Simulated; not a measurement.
# Zn2SrSb2, PBEsol: a self-consistent calculation at fixed positions

Program: an electronic-structure code (development build), plane waves with its own PAW datasets. The cell is a slab in vacuum. It was generated, and needn't be a real material.

## Input

Lengths are in Å, energies in eV and positions fractional. Keys for the starting density, mixing and convergence are left out.

```yaml
crystal:
  lattice:
    - [7.696774, 0.0, 0.0]
    - [0.254387, 4.312931, 0.0]
    - [0.0, 0.0, 19.506118]
  atoms:
    - { symbol: Zn, position: [0.599184, 0.762261, 0.54304864] }
    - { symbol: Zn, position: [0.362678, 0.753274, 0.4362804] }
    - { symbol: Sr, position: [0.038004, 0.256343, 0.48536748] }
    - { symbol: Sb, position: [0.250751, 0.812505, 0.56423928] }
    - { symbol: Sb, position: [0.770718, 0.677648, 0.43576072] }
kpoints:
  mp_grid: { grid: [3, 4, 1], shift: [0.0, 0.0, 0.0] }
magnetization:
  spin_polarized: false
scf:
  occupations: { method: fermi_dirac, width: 0.0724 }
  lower_state_search: "off"
hamiltonian:
  pseudopotentials: { kind: paw }
  xc: pbesol
efield:
  axis: 3
  dipole_correction: true
  amplitude: 0.112
basis:
  ecutwfc: 420
```

## Result

- Free energy: -22867.7750 eV per cell, -4573.5550 eV per atom (its zero depends on the PAW datasets)
- Energy extrapolated to zero smearing: -22867.7509 eV per cell
- Valence electrons: 64
- k-points at the start of the run: 7
- Spin: not polarised

Electrons near each atom are the smooth valence density's integral over a sphere (radii in Å: Zn 1.40, Sr 1.40, Sb 1.40). The spheres may overlap, only waves up to 11 Å⁻¹ are summed, and the values aren't ionic charges.

| Atom | Electrons |
|---|---|
| Zn 1 | 11.09 |
| Zn 2 | 10.98 |
| Sr 3 | 8.14 |
| Sb 4 | 13.14 |
| Sb 5 | 13.16 |

Long-wave Fourier components of the smooth valence density, as its integral over the cell times exp(-iG·r), in electrons:

| h k l | d, Å | Re | Im |
|---|---|---|---|
| 0 0 1 | 19.506 | -59.2 | -2.38 |
| 0 0 2 | 9.753 | 46.3 | 4.03 |
| 1 0 0 | 7.683 | -6.43 | -4.08 |
| 1 0 1 | 7.149 | 11.2 | 2.55 |
| 1 0 -1 | 7.149 | 0.24 | 4.61 |
| 0 0 3 | 6.502 | -28.6 | -4.51 |
| 1 0 2 | 6.035 | -13.1 | -0.11 |
| 1 0 -2 | 6.035 | 5.59 | -4.32 |
| 1 0 3 | 4.963 | 11.6 | -2.85 |
| 1 0 -3 | 4.963 | -9.69 | 3.60 |
| 0 0 4 | 4.877 | 10.3 | 3.77 |
| 0 1 0 | 4.313 | 0.06 | 33.9 |
| 0 1 1 | 4.211 | 0.49 | -27.1 |
| 0 1 -1 | 4.211 | -0.64 | -34.6 |

This state isn't known to be the ground state.
